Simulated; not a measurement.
# F6NbHf, r2SCAN: a self-consistent calculation at fixed positions

Program: an electronic-structure code (development build), plane waves with its own PAW datasets. The cell is a known structure type with other elements put in, then strained and with its atoms displaced. It was generated, and needn't be a real material.

## Input

Lengths are in Å, energies in eV and positions fractional. Keys for the starting density, mixing and convergence are left out.

```yaml
crystal:
  lattice:
    - [-0.076029, 4.191951, 4.197727]
    - [3.966282, 0.092865, 4.028832]
    - [4.057588, 4.114363, 0.001559]
  atoms:
    - { symbol: F, position: [0.235769, 0.222311, 0.766666] }
    - { symbol: F, position: [0.741436, 0.777421, 0.266753] }
    - { symbol: F, position: [0.766937, 0.243807, 0.24159] }
    - { symbol: F, position: [0.23315, 0.745555, 0.772173] }
    - { symbol: F, position: [0.248496, 0.781143, 0.212344] }
    - { symbol: F, position: [0.780463, 0.225425, 0.757271] }
    - { symbol: Nb, position: [0.524339, 0.532423, 0.501945] }
    - { symbol: Hf, position: [0.009385, 0.995248, 0.996389] }
kpoints:
  mp_grid: { grid: [4, 4, 4], shift: [0.5, 0.5, 0.0] }
magnetization:
  spin_polarized: false
scf:
  occupations: { method: fermi_dirac, width: 0.0543 }
  lower_state_search: "off"
hamiltonian:
  pseudopotentials: { kind: paw }
  xc: r2scan
basis:
  ecutwfc: 500
```

## Result

- Free energy: -25161.5522 eV per cell, -3145.1940 eV per atom (its zero depends on the PAW datasets)
- Energy extrapolated to zero smearing: -25161.4962 eV per cell
- Valence electrons: 81
- k-points at the start of the run: 32
- Spin: not polarised

Electrons near each atom are the smooth valence density's integral over a sphere (radii in Å: F 0.96, Nb 1.40, Hf 1.40). The spheres may overlap, only waves up to 11 Å⁻¹ are summed, and the values aren't ionic charges.

| Atom | Electrons |
|---|---|
| F 1 | 6.83 |
| F 2 | 6.87 |
| F 3 | 6.79 |
| F 4 | 6.87 |
| F 5 | 6.83 |
| F 6 | 6.84 |
| Nb 7 | 11.58 |
| Hf 8 | 25.17 |

Long-wave Fourier components of the smooth valence density, as its integral over the cell times exp(-iG·r), in electrons:

| h k l | d, Å | Re | Im |
|---|---|---|---|
| 1 0 0 | 4.845 | 14.7 | 0.11 |
| 0 0 1 | 4.726 | 14.8 | 0.71 |
| 1 1 1 | 4.726 | 15.7 | 3.10 |
| 0 1 0 | 4.586 | 16.4 | 2.42 |
| 1 1 0 | 4.107 | 41.1 | -5.57 |
| 1 0 1 | 4.104 | 41.6 | -3.18 |
| 0 1 1 | 4.047 | 40.8 | -1.05 |
| 2 1 1 | 2.965 | 12.5 | -3.93 |
| 1 0 -1 | 2.944 | 13.1 | -6.76 |
| 1 1 2 | 2.889 | 12.2 | -3.89 |
| 1 -1 0 | 2.874 | 13.0 | 0.68 |
| 0 1 -1 | 2.845 | 13.2 | -0.25 |
| 1 2 1 | 2.825 | 12.1 | -3.45 |
| 2 1 0 | 2.530 | 10.6 | 1.16 |

This state isn't known to be the ground state.
